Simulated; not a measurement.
# YRh3B, PBE0 with spin-orbit coupling: a self-consistent calculation at fixed positions

Program: an electronic-structure code (development build), plane waves with its own PAW datasets. The cell matches entry 1511319 of the Crystallography Open Database, at 1.004 times its volume per atom.

## Input

Lengths are in Å, energies in eV and positions fractional. Keys for the starting density, mixing and convergence are left out.

```yaml
crystal:
  lattice:
    - [4.169554, 0.0, 0.0]
    - [0.0, 4.169554, 0.0]
    - [0.0, 0.0, 4.169554]
  atoms:
    - { symbol: "Y", position: [0.0, 0.0, 0.0] }
    - { symbol: Rh, position: [0.0, 0.5, 0.5] }
    - { symbol: Rh, position: [0.5, 0.0, 0.5] }
    - { symbol: Rh, position: [0.5, 0.5, 0.0] }
    - { symbol: B, position: [0.5, 0.5, 0.5] }
kpoints:
  mp_grid: { grid: [3, 3, 3], shift: [0, 0, 0] }
magnetization:
  noncollinear: true
  spin_orbit: true
scf:
  occupations: { method: gaussian, width: 0.0169 }
hamiltonian:
  pseudopotentials: { kind: paw_fr }
  xc: pbe0
basis:
  ecutwfc: 420
```

## Result

The hybrid ran on the mesh above. Its free energy and density were then corrected to a 4×4×4 mesh, by adding the change that a PBE run showed between the two meshes.

- Free energy: -23220.3859 eV per cell, -4644.0772 eV per atom (its zero depends on the PAW datasets)
- Valence electrons: 65
- k-points at the start of the run: 4
- Spin: spinor wavefunctions, with every site's spin moment under 0.01 μB

Electrons near each atom are the smooth valence density's integral over a sphere (radii in Å: Y 1.40, Rh 1.40, B 1.15). The spheres may overlap, only waves up to 11 Å⁻¹ are summed, and the values aren't ionic charges.

| Atom | Electrons |
|---|---|
| Y 1 | 8.94 |
| Rh 2 | 16.54 |
| Rh 3 | 16.54 |
| Rh 4 | 16.54 |
| B 5 | 3.44 |

Long-wave Fourier components of the smooth valence density, as its integral over the cell times exp(-iG·r), in electrons:

| h k l | d, Å | Re | Im |
|---|---|---|---|
| 0 0 1 | 4.170 | -8.07 | 0.00 |
| 0 1 0 | 4.170 | -8.07 | 0.00 |
| 1 0 0 | 4.170 | -8.07 | 0.00 |
| 0 1 1 | 2.948 | -4.20 | 0.00 |
| 0 1 -1 | 2.948 | -4.20 | 0.00 |
| 1 0 1 | 2.948 | -4.20 | 0.00 |
| 1 0 -1 | 2.948 | -4.20 | 0.00 |
| 1 1 0 | 2.948 | -4.20 | 0.00 |
| 1 -1 0 | 2.948 | -4.20 | 0.00 |
| 1 1 1 | 2.407 | 28.7 | 0.00 |
| 1 1 -1 | 2.407 | 28.7 | 0.00 |
| 1 -1 1 | 2.407 | 28.7 | 0.00 |
| 1 -1 -1 | 2.407 | 28.7 | 0.00 |
| 0 0 2 | 2.085 | 24.8 | 0.00 |

This state isn't known to be the ground state.
